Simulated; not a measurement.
# Br11MnTe2K4, RPBE +U: a self-consistent calculation at fixed positions

Program: an electronic-structure code (development build), plane waves with its own PAW datasets. The cell is a crystal's, with a point defect. It was generated, and needn't be a real material.

## Input

Lengths are in Å, energies in eV and positions fractional. Keys for the starting density, mixing and convergence are left out.

```yaml
crystal:
  lattice:
    - [-5.015138, 10.271958, 4.964018]
    - [5.224128, -0.142466, 5.45794]
    - [5.138184, 5.225763, -0.056522]
  atoms:
    - { symbol: Br, position: [0.362193, 0.559463, 0.289772] }
    - { symbol: Br, position: [0.870449, 0.094301, 0.276949] }
    - { symbol: Br, position: [0.125024, 0.915226, 0.284306] }
    - { symbol: Br, position: [0.628521, 0.401095, 0.178837] }
    - { symbol: Mn, position: [0.133691, 0.851238, 0.756502], spin: 4.5 }
    - { symbol: Br, position: [0.621173, 0.412482, 0.732057] }
    - { symbol: Br, position: [0.356081, 0.694391, 0.759821] }
    - { symbol: Br, position: [0.853916, 0.12621, 0.779098] }
    - { symbol: Br, position: [0.105267, 0.371354, 0.706433] }
    - { symbol: Br, position: [0.63446, 0.872589, 0.740573] }
    - { symbol: Br, position: [0.358664, 0.140759, 0.26962] }
    - { symbol: Br, position: [0.898695, 0.608231, 0.274147] }
    - { symbol: Te, position: [0.980604, 0.987046, 0.002785] }
    - { symbol: Te, position: [0.513229, 0.472543, 0.016831] }
    - { symbol: K, position: [0.116218, 0.345599, 0.243956] }
    - { symbol: K, position: [0.627193, 0.858962, 0.280352] }
    - { symbol: K, position: [0.36661, 0.129985, 0.705604] }
    - { symbol: K, position: [0.860269, 0.607956, 0.752599] }
kpoints:
  mp_grid: { grid: [2, 3, 3], shift: [0.0, 0.0, 0.0] }
magnetization:
  spin_polarized: true
scf:
  occupations: { method: fermi_dirac, width: 0.0726 }
hamiltonian:
  pseudopotentials: { kind: paw }
  xc: rpbe
  hubbard:
    projectors: all-electron-ortho-atomic
    sites: [{ species: Mn, l: d, u_eff: 6.18 }]
basis:
  ecutwfc: 420
```

## Result

- Free energy: -54741.1867 eV per cell, -3041.1770 eV per atom (its zero depends on the PAW datasets)
- Energy extrapolated to zero smearing: -54741.1494 eV per cell
- Valence electrons: 160
- k-points at the start of the run: 10
- Spin: collinear
- Total spin moment of the cell: about 4.9 μB

Electrons near each atom are the smooth valence density's integral over a sphere (radii in Å: Br 1.40, Mn 1.40, Te 1.40, K 1.40). The spheres may overlap, only waves up to 11 Å⁻¹ are summed, and the values aren't ionic charges. The spin moments are the program's own, from other spheres that don't overlap.

| Atom | Electrons | Spin moment, μB |
|---|---|---|
| Br 1 | 6.15 | 0.00 |
| Br 2 | 6.18 | -0.06 |
| Br 3 | 6.07 | 0.00 |
| Br 4 | 6.61 | 0.00 |
| Mn 5 | 13.60 | 4.75 |
| Br 6 | 6.28 | 0.00 |
| Br 7 | 6.10 | 0.00 |
| Br 8 | 6.16 | -0.02 |
| Br 9 | 6.09 | 0.00 |
| Br 10 | 6.10 | 0.00 |
| Br 11 | 6.14 | 0.00 |
| Br 12 | 6.14 | 0.00 |
| Te 13 | 14.13 | -0.10 |
| Te 14 | 14.61 | 0.00 |
| K 15 | 7.82 | 0.00 |
| K 16 | 7.79 | 0.00 |
| K 17 | 7.82 | 0.00 |
| K 18 | 7.81 | 0.00 |

Eigenvalues of the Hubbard occupation matrices (spin up; spin down):

- Mn 5 3d: 0.99 1.00 1.00 1.00 1.00; 0.00 0.01 0.01 0.03 0.04

Long-wave Fourier components of the smooth valence density, as its integral over the cell times exp(-iG·r), in electrons:

| h k l | d, Å | Re | Im |
|---|---|---|---|
| 1 0 0 | 11.697 | 7.31 | -3.01 |
| 0 1 0 | 6.585 | 4.21 | 4.51 |
| 1 0 1 | 6.375 | 3.93 | 10.8 |
| 0 1 1 | 6.253 | -13.8 | 3.90 |
| 1 -1 0 | 6.220 | 28.8 | -10.5 |
| 0 0 1 | 6.088 | 20.6 | 6.58 |
| 1 1 1 | 6.007 | 36.1 | 10.7 |
| 2 0 0 | 5.848 | 20.5 | -6.87 |
| 1 1 0 | 5.353 | 25.2 | 0.01 |
| 2 0 1 | 5.210 | 25.7 | -7.86 |
| 1 -1 -1 | 5.126 | 8.97 | 7.54 |
| 2 -1 0 | 4.808 | -11.5 | 3.98 |
| 1 0 -1 | 4.768 | -3.20 | 1.71 |
| 2 1 1 | 4.742 | 1.69 | 11.9 |

This state isn't known to be the ground state.
